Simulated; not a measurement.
# V2Mg2O6, a composed functional: a self-consistent calculation at fixed positions

Program: an electronic-structure code (development build), plane waves with its own PAW datasets. The cell is a slab in vacuum. It was generated, and needn't be a real material.

## Input

Lengths are in Å, energies in eV and positions fractional. Keys for the starting density, mixing and convergence are left out.

```yaml
crystal:
  lattice:
    - [5.240999, 0.0, 0.0]
    - [0.022159, 5.28886, 0.0]
    - [0.0, 0.0, 20.20418605]
  atoms:
    - { symbol: V, position: [0.002605, 0.584627, 0.50536516] }
    - { symbol: V, position: [0.007514, 0.098017, 0.5792951] }
    - { symbol: Mg, position: [0.510873, 0.589656, 0.57134836] }
    - { symbol: Mg, position: [0.507886, 0.090993, 0.50930773] }
    - { symbol: O, position: [0.753459, 0.835863, 0.54240492] }
    - { symbol: O, position: [0.244705, 0.343851, 0.5419106] }
    - { symbol: O, position: [0.23971, 0.846822, 0.54143067] }
    - { symbol: O, position: [0.759549, 0.347497, 0.54278006] }
    - { symbol: O, position: [0.502533, 0.084695, 0.42092326] }
    - { symbol: O, position: [0.002897, 0.586016, 0.4207049] }
kpoints:
  mp_grid: { grid: [4, 4, 1], shift: [0.5, 0.0, 0.0] }
magnetization:
  spin_polarized: false
scf:
  occupations: { method: gaussian, width: 0.0242 }
  lower_state_search: "off"
hamiltonian:
  pseudopotentials: { kind: paw }
  xc: { exchange: { rpbe: 0.88, pbe: 0.12 }, correlation: pbe }
efield:
  axis: 3
  dipole_correction: true
  amplitude: 0.242
basis:
  ecutwfc: 420
```

## Result

- Free energy: -13099.6956 eV per cell, -1309.9696 eV per atom (its zero depends on the PAW datasets)
- Energy extrapolated to zero smearing: -13099.6875 eV per cell
- Valence electrons: 82
- k-points at the start of the run: 8
- Spin: not polarised

Electrons near each atom are the smooth valence density's integral over a sphere (radii in Å: V 1.40, Mg 1.40, O 0.95). The spheres may overlap, only waves up to 11 Å⁻¹ are summed, and the values aren't ionic charges.

| Atom | Electrons |
|---|---|
| V 1 | 13.34 |
| V 2 | 12.47 |
| Mg 3 | 9.81 |
| Mg 4 | 10.32 |
| O 5 | 5.77 |
| O 6 | 5.78 |
| O 7 | 5.75 |
| O 8 | 5.80 |
| O 9 | 5.39 |
| O 10 | 5.47 |

Long-wave Fourier components of the smooth valence density, as the integral over the cell of the density times exp(-iG·r), in electrons:

| h k l | d, Å | Re | Im |
|---|---|---|---|
| 0 0 1 | 20.204 | -76.3 | 11.7 |
| 0 0 2 | 10.102 | 60.9 | -21.4 |
| 0 0 3 | 6.735 | -40.1 | 27.8 |
| 0 1 0 | 5.289 | -0.41 | -0.81 |
| 1 0 0 | 5.241 | 5.48 | 0.31 |
| 0 1 1 | 5.117 | 1.94 | 1.55 |
| 0 1 -1 | 5.117 | -0.27 | -0.66 |
| 1 0 1 | 5.073 | -4.93 | 1.46 |
| 1 0 -1 | 5.073 | -4.76 | -2.09 |
| 0 0 4 | 5.051 | 18.8 | -30.7 |
| 0 1 2 | 4.686 | -3.58 | -1.21 |
| 0 1 -2 | 4.686 | -0.11 | 2.12 |
| 1 0 2 | 4.652 | 3.43 | -2.43 |
| 1 0 -2 | 4.652 | 3.06 | 3.02 |

This state isn't known to be the ground state.
